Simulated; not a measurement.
# Si4Tb2Co2, PBE: a self-consistent calculation at fixed positions

Program: an electronic-structure code (development build), plane waves with its own PAW datasets. The cell is strained, with displaced atoms. It was generated, and needn't be a real material.

## Input

Lengths are in Å, energies in eV and positions fractional. Keys for the starting density, mixing and convergence are left out.

```yaml
crystal:
  lattice:
    - [4.217047, -0.094289, 0.07691]
    - [2.298478, -8.225883, 0.133411]
    - [-0.075597, 0.046329, -3.989766]
  atoms:
    - { symbol: Si, position: [0.314718, 0.464669, 0.276892] }
    - { symbol: Si, position: [0.769171, 0.517384, 0.735649] }
    - { symbol: Tb, position: [0.119723, 0.774043, 0.750683] }
    - { symbol: Tb, position: [0.934932, 0.230521, 0.245779] }
    - { symbol: Si, position: [0.45333, 0.112255, 0.741561] }
    - { symbol: Si, position: [0.529683, 0.897863, 0.258863] }
    - { symbol: Co, position: [0.685911, 0.597844, 0.234348] }
    - { symbol: Co, position: [0.315388, 0.385143, 0.748434] }
kpoints:
  mp_grid: { grid: [5, 3, 5], shift: [0.0, 0.0, 0.5] }
magnetization:
  spin_polarized: true
scf:
  occupations: { method: fermi_dirac }
hamiltonian:
  pseudopotentials: { kind: paw }
  xc: pbe
basis:
  ecutwfc: 420
```

## Result

- Free energy: -32687.3044 eV per cell, -4085.9131 eV per atom (its zero depends on the PAW datasets)
- Energy extrapolated to zero smearing: -32687.0692 eV per cell
- Valence electrons: 88
- k-points at the start of the run: 38
- Spin: collinear
- Total spin moment of the cell: about 0.0 μB

Electrons near each atom are the smooth valence density's integral over a sphere (radii in Å: Si 1.40, Tb 1.40, Co 1.39). The spheres may overlap, only waves up to 11 Å⁻¹ are summed, and the values aren't ionic charges. The spin moments are the program's own, from other spheres that don't overlap.

| Atom | Electrons | Spin moment, μB |
|---|---|---|
| Si 1 | 4.19 | 0.00 |
| Si 2 | 4.10 | 0.00 |
| Tb 3 | 16.75 | -5.86 |
| Tb 4 | 16.83 | 5.87 |
| Si 5 | 3.36 | -0.01 |
| Si 6 | 3.24 | 0.01 |
| Co 7 | 17.38 | -0.01 |
| Co 8 | 17.52 | 0.02 |

Long-wave Fourier components of the smooth valence density, as its integral over the cell times exp(-iG·r), in electrons:

| h k l | d, Å | Re | Im |
|---|---|---|---|
| 0 1 0 | 8.171 | -22.1 | -1.99 |
| 1 1 0 | 4.123 | 6.99 | -3.91 |
| 0 2 0 | 4.085 | -15.7 | 1.89 |
| 1 0 0 | 4.035 | 7.26 | -4.02 |
| 0 0 1 | 3.987 | 0.94 | 0.08 |
| 0 1 -1 | 3.615 | 6.73 | -0.47 |
| 0 1 1 | 3.553 | -7.92 | 1.75 |
| 1 2 0 | 3.407 | 4.44 | 5.50 |
| 1 -1 0 | 3.262 | 12.0 | -0.07 |
| 1 1 -1 | 2.927 | 39.7 | -3.08 |
| 0 2 -1 | 2.885 | 27.2 | 1.06 |
| 1 0 -1 | 2.879 | -33.3 | 3.04 |
| 0 2 1 | 2.823 | -27.3 | -3.82 |
| 1 1 1 | 2.809 | -38.6 | -0.21 |

This state isn't known to be the ground state. An open f shell has many self-consistent states, and a run often ends in a higher one.
